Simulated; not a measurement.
# La2O2I, RPBE: a self-consistent calculation at fixed positions

Program: an electronic-structure code (development build), plane waves with its own PAW datasets. The cell is a crystal's, with a point defect. It was generated, and needn't be a real material.

## Input

Lengths are in Å, energies in eV and positions fractional. Keys for the starting density, mixing and convergence are left out.

```yaml
crystal:
  lattice:
    - [4.290264, 0.003629, 0.002996]
    - [0.003629, 4.287107, 0.008524]
    - [0.006599, 0.018771, 9.450404]
  atoms:
    - { symbol: La, position: [0.994719, 0.511589, 0.142404] }
    - { symbol: La, position: [0.510207, 0.975441, 0.876273] }
    - { symbol: O, position: [0.0098, 0.968805, 0.994457] }
    - { symbol: O, position: [0.501168, 0.478277, 0.999136] }
    - { symbol: I, position: [0.51943, 0.009363, 0.320528] }
kpoints:
  mp_grid: { grid: [4, 4, 2], shift: [0.5, 0.0, 0.5] }
magnetization:
  spin_polarized: false
scf:
  occupations: { method: fermi_dirac, width: 0.0942 }
  lower_state_search: "off"
hamiltonian:
  pseudopotentials: { kind: paw }
  xc: rpbe
basis:
  ecutwfc: 420
```

## Result

- Free energy: -21188.1339 eV per cell, -4237.6268 eV per atom (its zero depends on the PAW datasets)
- Energy extrapolated to zero smearing: -21188.0785 eV per cell
- Valence electrons: 51
- k-points at the start of the run: 16
- Spin: not polarised

Electrons near each atom are the smooth valence density's integral over a sphere (radii in Å: La 1.40, O 0.95, I 1.40). The spheres may overlap, only waves up to 11 Å⁻¹ are summed, and the values aren't ionic charges.

| Atom | Electrons |
|---|---|
| La 1 | 8.15 |
| La 2 | 8.19 |
| O 3 | 5.65 |
| O 4 | 5.64 |
| I 5 | 15.15 |

Long-wave Fourier components of the smooth valence density, as its integral over the cell times exp(-iG·r), in electrons:

| h k l | d, Å | Re | Im |
|---|---|---|---|
| 0 0 1 | 9.450 | 17.8 | -15.0 |
| 0 0 2 | 4.725 | 1.20 | 11.0 |
| 1 0 0 | 4.290 | -12.8 | 1.91 |
| 0 1 0 | 4.287 | 12.8 | 0.98 |
| 0 1 1 | 3.910 | -5.80 | -1.08 |
| 1 0 1 | 3.909 | 5.96 | 2.25 |
| 1 0 -1 | 3.905 | 3.41 | -3.33 |
| 0 1 -1 | 3.898 | -3.84 | 4.13 |
| 0 1 2 | 3.181 | -5.69 | 17.9 |
| 1 0 2 | 3.179 | 4.49 | -17.8 |
| 1 0 -2 | 3.174 | 6.74 | 15.6 |
| 0 1 -2 | 3.169 | -5.76 | -16.6 |
| 0 0 3 | 3.150 | 12.6 | 4.51 |
| 1 1 0 | 3.035 | -9.08 | 2.84 |

This state isn't known to be the ground state.
